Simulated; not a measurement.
# Ag2GdIn, PBE +U: a self-consistent calculation at fixed positions

Program: an electronic-structure code (development build), plane waves with its own PAW datasets. The cell is strained, with displaced atoms. It was generated, and needn't be a real material.

## Input

Lengths are in Å, energies in eV and positions fractional. Keys for the starting density, mixing and convergence are left out.

```yaml
crystal:
  lattice:
    - [-0.002307, 3.518919, 3.49867]
    - [3.51269, -0.013431, 3.509794]
    - [3.48872, 3.506072, 0.010539]
  atoms:
    - { symbol: Ag, position: [0.255108, 0.231545, 0.278388] }
    - { symbol: Ag, position: [0.785005, 0.710443, 0.735619] }
    - { symbol: Gd, position: [0.002672, 0.037633, 0.972607] }
    - { symbol: In, position: [0.462998, 0.461212, 0.586963] }
kpoints:
  mp_grid: { grid: [5, 5, 5], shift: [0.0, 0.0, 0.5] }
magnetization:
  spin_polarized: true
scf:
  occupations: { method: fermi_dirac }
hamiltonian:
  pseudopotentials: { kind: paw }
  xc: pbe
  hubbard:
    projectors: all-electron-ortho-atomic
    sites: [{ species: Gd, l: f, u_eff: 4.97 }]
basis:
  ecutwfc: 420
```

## Result

- Free energy: -30111.9092 eV per cell, -7527.9773 eV per atom (its zero depends on the PAW datasets)
- Energy extrapolated to zero smearing: -30111.8869 eV per cell
- Valence electrons: 69
- k-points at the start of the run: 63
- Spin: collinear
- Total spin moment of the cell: about 7.2 μB

Electrons near each atom are the smooth valence density's integral over a sphere (radii in Å: Ag 1.40, Gd 1.40, In 1.40). The spheres may overlap, only waves up to 11 Å⁻¹ are summed, and the values aren't ionic charges. The spin moments are the program's own, from other spheres that don't overlap.

| Atom | Electrons | Spin moment, μB |
|---|---|---|
| Ag 1 | 18.15 | -0.01 |
| Ag 2 | 18.16 | -0.01 |
| Gd 3 | 15.76 | 7.03 |
| In 4 | 11.52 | -0.01 |

Eigenvalues of the Hubbard occupation matrices (spin up; spin down):

- Gd 3 4f: 1.00 1.00 1.00 1.00 1.00 1.00 1.00; 0.00 0.00 0.00 0.00 0.00 0.00 0.01

Long-wave Fourier components of the smooth valence density, as its integral over the cell times exp(-iG·r), in electrons:

| h k l | d, Å | Re | Im |
|---|---|---|---|
| 0 1 0 | 4.068 | 1.38 | -5.68 |
| 1 0 0 | 4.051 | 6.47 | -2.74 |
| 1 1 1 | 4.047 | 6.60 | -0.34 |
| 0 0 1 | 4.031 | 0.57 | 7.26 |
| 1 0 1 | 3.519 | -7.81 | 3.93 |
| 0 1 1 | 3.502 | -7.26 | -7.09 |
| 1 1 0 | 3.499 | -8.97 | -0.60 |
| 1 -1 0 | 2.492 | 34.9 | -4.66 |
| 1 2 1 | 2.483 | 35.0 | 2.50 |
| 0 1 -1 | 2.481 | 33.0 | 5.84 |
| 2 1 1 | 2.481 | 35.9 | -2.27 |
| 1 1 2 | 2.473 | 34.3 | -3.46 |
| 1 0 -1 | 2.467 | 33.4 | 1.03 |
| 1 -1 1 | 2.126 | 2.67 | 5.27 |

This state isn't known to be the ground state.
